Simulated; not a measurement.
# Ti2S2, r2SCAN: a self-consistent calculation at fixed positions

Program: an electronic-structure code (development build), plane waves with its own PAW datasets. The cell is strained, with displaced atoms. It was generated, and needn't be a real material.

## Input

Lengths are in Å, energies in eV and positions fractional. Keys for the starting density, mixing and convergence are left out.

```yaml
crystal:
  lattice:
    - [3.213755, -0.002075, -0.080873]
    - [-1.608675, 2.825518, 0.036706]
    - [-0.158317, -0.008434, 6.42677]
  atoms:
    - { symbol: Ti, position: [0.292364, 0.606919, 0.250538] }
    - { symbol: Ti, position: [0.631541, 0.337703, 0.731093] }
    - { symbol: S, position: [0.039597, 0.052281, 0.985754] }
    - { symbol: S, position: [0.985225, 0.00786, 0.491147] }
kpoints:
  mp_grid: { grid: [6, 6, 3], shift: [0.5, 0.5, 0.0] }
magnetization:
  spin_polarized: false
scf:
  occupations: { method: fermi_dirac }
  lower_state_search: "off"
hamiltonian:
  pseudopotentials: { kind: paw }
  xc: r2scan
basis:
  ecutwfc: 500
```

## Result

- Free energy: -6825.5391 eV per cell, -1706.3848 eV per atom (its zero depends on the PAW datasets)
- Energy extrapolated to zero smearing: -6825.5020 eV per cell
- Valence electrons: 36
- k-points at the start of the run: 54
- Spin: not polarised

Electrons near each atom are the smooth valence density's integral over a sphere (radii in Å: Ti 1.40, S 1.32). The spheres may overlap, only waves up to 11 Å⁻¹ are summed, and the values aren't ionic charges.

| Atom | Electrons |
|---|---|
| Ti 1 | 11.17 |
| Ti 2 | 11.19 |
| S 3 | 5.69 |
| S 4 | 5.82 |

Long-wave Fourier components of the smooth valence density, as the integral over the cell of the density times exp(-iG·r), in electrons:

| h k l | d, Å | Re | Im |
|---|---|---|---|
| 0 0 1 | 6.421 | -1.28 | 0.10 |
| 0 0 2 | 3.210 | -9.43 | -0.90 |
| 0 1 0 | 2.825 | -4.47 | -2.58 |
| 1 -1 0 | 2.793 | 0.02 | 0.23 |
| 1 0 0 | 2.790 | -1.92 | -2.01 |
| 1 -1 -1 | 2.602 | -11.8 | -0.28 |
| 1 0 -1 | 2.601 | 11.3 | 1.37 |
| 0 1 -1 | 2.588 | -9.06 | -1.70 |
| 0 1 1 | 2.583 | 9.66 | 1.83 |
| 1 -1 1 | 2.523 | 11.9 | 1.39 |
| 1 0 1 | 2.518 | -9.98 | -3.67 |
| 1 0 -2 | 2.154 | 6.14 | 0.05 |
| 1 -1 -2 | 2.152 | 7.05 | -0.33 |
| 0 0 3 | 2.140 | 1.92 | 0.46 |

This state isn't known to be the ground state.
